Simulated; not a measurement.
# PtPd3O, PBE0: a self-consistent calculation at fixed positions

Program: an electronic-structure code (development build), plane waves with its own PAW datasets. The cell is a known structure type with other elements put in, then strained and with its atoms displaced. It was generated, and needn't be a real material.

## Input

Lengths are in Å, energies in eV and positions fractional. Keys for the starting density, mixing and convergence are left out.

```yaml
crystal:
  lattice:
    - [3.941336, 0.001713, 0.017137]
    - [0.001713, 3.94479, 0.005341]
    - [0.017137, 0.005341, 3.961862]
  atoms:
    - { symbol: Pt, position: [0.985006, 0.921492, 0.920544] }
    - { symbol: Pd, position: [0.997541, 0.558211, 0.53921] }
    - { symbol: Pd, position: [0.502916, 0.050104, 0.515699] }
    - { symbol: Pd, position: [0.459246, 0.454898, 0.995694] }
    - { symbol: O, position: [0.454775, 0.527329, 0.451585] }
kpoints:
  mp_grid: { grid: [3, 3, 3], shift: [0, 0, 0] }
magnetization:
  spin_polarized: false
scf:
  occupations: { method: fermi_dirac }
hamiltonian:
  pseudopotentials: { kind: paw }
  xc: pbe0
basis:
  ecutwfc: 420
```

## Result

The hybrid ran on the mesh above. Its free energy and density were then corrected to a 5×5×5 mesh, by adding the change that a PBE run showed between the two meshes.

- Free energy: -34005.6817 eV per cell, -6801.1363 eV per atom (its zero depends on the PAW datasets)
- Valence electrons: 78
- k-points at the start of the run: 14
- Spin: not polarised

Electrons near each atom are the smooth valence density's integral over a sphere (radii in Å: Pt 1.40, Pd 1.40, O 0.95). The spheres may overlap, only waves up to 11 Å⁻¹ are summed, and the values aren't ionic charges.

| Atom | Electrons |
|---|---|
| Pt 1 | 17.56 |
| Pd 2 | 18.43 |
| Pd 3 | 17.93 |
| Pd 4 | 18.00 |
| O 5 | 5.99 |

Long-wave Fourier components of the smooth valence density, as its integral over the cell times exp(-iG·r), in electrons:

| h k l | d, Å | Re | Im |
|---|---|---|---|
| 0 0 1 | 3.962 | -6.21 | 10.1 |
| 0 1 0 | 3.945 | -6.01 | 3.93 |
| 1 0 0 | 3.941 | -4.77 | -3.15 |
| 1 0 1 | 2.806 | 1.45 | 6.21 |
| 0 1 1 | 2.799 | -2.00 | 3.89 |
| 0 1 -1 | 2.792 | 3.16 | -3.69 |
| 1 1 0 | 2.789 | 1.19 | 19.1 |
| 1 -1 0 | 2.787 | 3.21 | -9.74 |
| 1 0 -1 | 2.782 | 2.95 | -8.57 |
| 1 1 1 | 2.289 | 23.5 | 1.64 |
| 1 -1 1 | 2.284 | 31.7 | 1.29 |
| 1 -1 -1 | 2.275 | 25.7 | 1.48 |
| 1 1 -1 | 2.272 | 29.4 | 2.69 |
| 0 0 2 | 1.981 | 26.8 | 2.54 |

This state isn't known to be the ground state.
